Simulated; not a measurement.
# TmSi2, PBE: a self-consistent calculation at fixed positions

Program: an electronic-structure code (development build), plane waves with its own PAW datasets. The cell is a known structure type with other elements put in, at an estimated volume. It was generated, and needn't be a real material.

## Input

Lengths are in Å, energies in eV and positions fractional. Keys for the starting density, mixing and convergence are left out.

```yaml
crystal:
  lattice:
    - [1.897988, 3.287412, 0.0]
    - [-1.897988, 3.287412, 0.0]
    - [0.0, 0.0, 4.241853]
  atoms:
    - { symbol: Tm, position: [0.0, 0.0, 0.0] }
    - { symbol: Si, position: [0.3333, 0.3334, 0.5] }
    - { symbol: Si, position: [0.6666, 0.6667, 0.5] }
kpoints:
  mp_grid: { grid: [6, 6, 4], shift: [0.0, 0.0, 0.5] }
magnetization:
  spin_polarized: false
scf:
  occupations: { method: fermi_dirac }
  lower_state_search: "off"
hamiltonian:
  pseudopotentials: { kind: paw }
  xc: pbe
basis:
  ecutwfc: 420
```

## Result

- Free energy: -14184.2486 eV per cell, -4728.0829 eV per atom (its zero depends on the PAW datasets)
- Energy extrapolated to zero smearing: -14184.1055 eV per cell
- Valence electrons: 31
- k-points at the start of the run: 26
- Spin: not polarised

Electrons near each atom are the smooth valence density's integral over a sphere (radii in Å: Tm 1.40, Si 1.40). The spheres may overlap, only waves up to 11 Å⁻¹ are summed, and the values aren't ionic charges.

| Atom | Electrons |
|---|---|
| Tm 1 | 20.96 |
| Si 2 | 3.96 |
| Si 3 | 3.96 |

Long-wave Fourier components of the smooth valence density, as its integral over the cell times exp(-iG·r), in electrons:

| h k l | d, Å | Re | Im |
|---|---|---|---|
| 0 0 1 | 4.242 | 14.3 | 0.00 |
| 1 1 0 | 3.287 | 15.2 | 0.00 |
| 0 1 0 | 3.287 | 15.2 | 0.00 |
| 1 0 0 | 3.287 | 15.2 | 0.00 |
| 1 1 1 | 2.598 | 15.1 | 0.00 |
| 1 1 -1 | 2.598 | 15.1 | 0.00 |
| 0 1 1 | 2.598 | 15.1 | 0.00 |
| 0 1 -1 | 2.598 | 15.1 | 0.00 |
| 1 0 1 | 2.598 | 15.1 | 0.00 |
| 1 0 -1 | 2.598 | 15.1 | 0.00 |
| 0 0 2 | 2.121 | 12.6 | 0.00 |
| 1 2 0 | 1.898 | 10.9 | 0.00 |
| 2 1 0 | 1.898 | 10.9 | 0.00 |
| 1 -1 0 | 1.898 | 10.9 | 0.00 |

This state isn't known to be the ground state.
